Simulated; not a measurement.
# La2Co2O3Se2, PBE +U: a self-consistent calculation at fixed positions

Program: an electronic-structure code (development build), plane waves with its own PAW datasets. The cell is strained, with displaced atoms. It was generated, and needn't be a real material.

## Input

Lengths are in Å, energies in eV and positions fractional. Keys for the starting density, mixing and convergence are left out.

```yaml
crystal:
  lattice:
    - [-0.024092, 4.093227, 0.039372]
    - [4.113663, -0.024092, -0.028394]
    - [2.109056, 1.945448, -9.264562]
  atoms:
    - { symbol: La, position: [0.664881, 0.684948, 0.638615] }
    - { symbol: La, position: [0.302386, 0.310388, 0.369246] }
    - { symbol: Co, position: [0.994564, 0.483077, 0.003765], spin: 3.0 }
    - { symbol: Co, position: [0.515933, 0.005512, 0.999004], spin: 3.0 }
    - { symbol: O, position: [0.271232, 0.752344, 0.496771] }
    - { symbol: O, position: [0.727913, 0.24527, 0.505683] }
    - { symbol: O, position: [0.507914, 0.481376, 0.011668] }
    - { symbol: Se, position: [0.089834, 0.080954, 0.809718] }
    - { symbol: Se, position: [0.891153, 0.906091, 0.18823] }
kpoints:
  mp_grid: { grid: [5, 5, 2], shift: [0.0, 0.0, 0.0] }
magnetization:
  spin_polarized: true
scf:
  occupations: { method: fermi_dirac }
hamiltonian:
  pseudopotentials: { kind: paw }
  xc: pbe
  hubbard:
    projectors: all-electron-ortho-atomic
    sites: [{ species: Co, l: d, u_eff: 3.97 }]
basis:
  ecutwfc: 420
```

## Result

- Free energy: -35399.7380 eV per cell, -3933.3042 eV per atom (its zero depends on the PAW datasets)
- Energy extrapolated to zero smearing: -35399.7379 eV per cell
- Valence electrons: 106
- k-points at the start of the run: 26
- Spin: collinear
- Total spin moment of the cell: about 0.0 μB

Electrons near each atom are the smooth valence density's integral over a sphere (radii in Å: La 1.40, Co 1.39, O 0.95, Se 1.40). The spheres may overlap, only waves up to 11 Å⁻¹ are summed, and the values aren't ionic charges. The spin moments are the program's own, from other spheres that don't overlap.

| Atom | Electrons | Spin moment, μB |
|---|---|---|
| La 1 | 8.25 | 0.00 |
| La 2 | 8.23 | 0.00 |
| Co 3 | 16.30 | 2.40 |
| Co 4 | 16.30 | -2.40 |
| O 5 | 5.70 | 0.00 |
| O 6 | 5.69 | 0.00 |
| O 7 | 5.68 | 0.00 |
| Se 8 | 15.14 | 0.00 |
| Se 9 | 15.15 | 0.00 |

Long-wave Fourier components of the smooth valence density, as its integral over the cell times exp(-iG·r), in electrons:

| h k l | d, Å | Re | Im |
|---|---|---|---|
| 0 0 1 | 9.268 | 25.3 | -0.25 |
| 0 0 2 | 4.634 | 24.4 | -1.65 |
| 0 1 1 | 4.027 | 10.3 | -0.76 |
| 1 0 0 | 4.012 | 9.25 | 2.87 |
| 0 1 0 | 4.004 | 12.4 | -1.76 |
| 1 0 1 | 3.980 | 12.8 | 3.14 |
| 0 1 2 | 3.446 | -1.64 | -1.60 |
| 1 0 -1 | 3.442 | 0.59 | 2.98 |
| 0 1 -1 | 3.402 | 0.19 | -2.94 |
| 1 0 2 | 3.382 | -0.49 | 2.11 |
| 0 0 3 | 3.089 | 7.13 | -2.36 |
| 1 -1 0 | 2.918 | 0.01 | 2.10 |
| 1 1 1 | 2.885 | 0.00 | 3.07 |
| 1 -1 -1 | 2.802 | -9.31 | 0.64 |

This state isn't known to be the ground state.
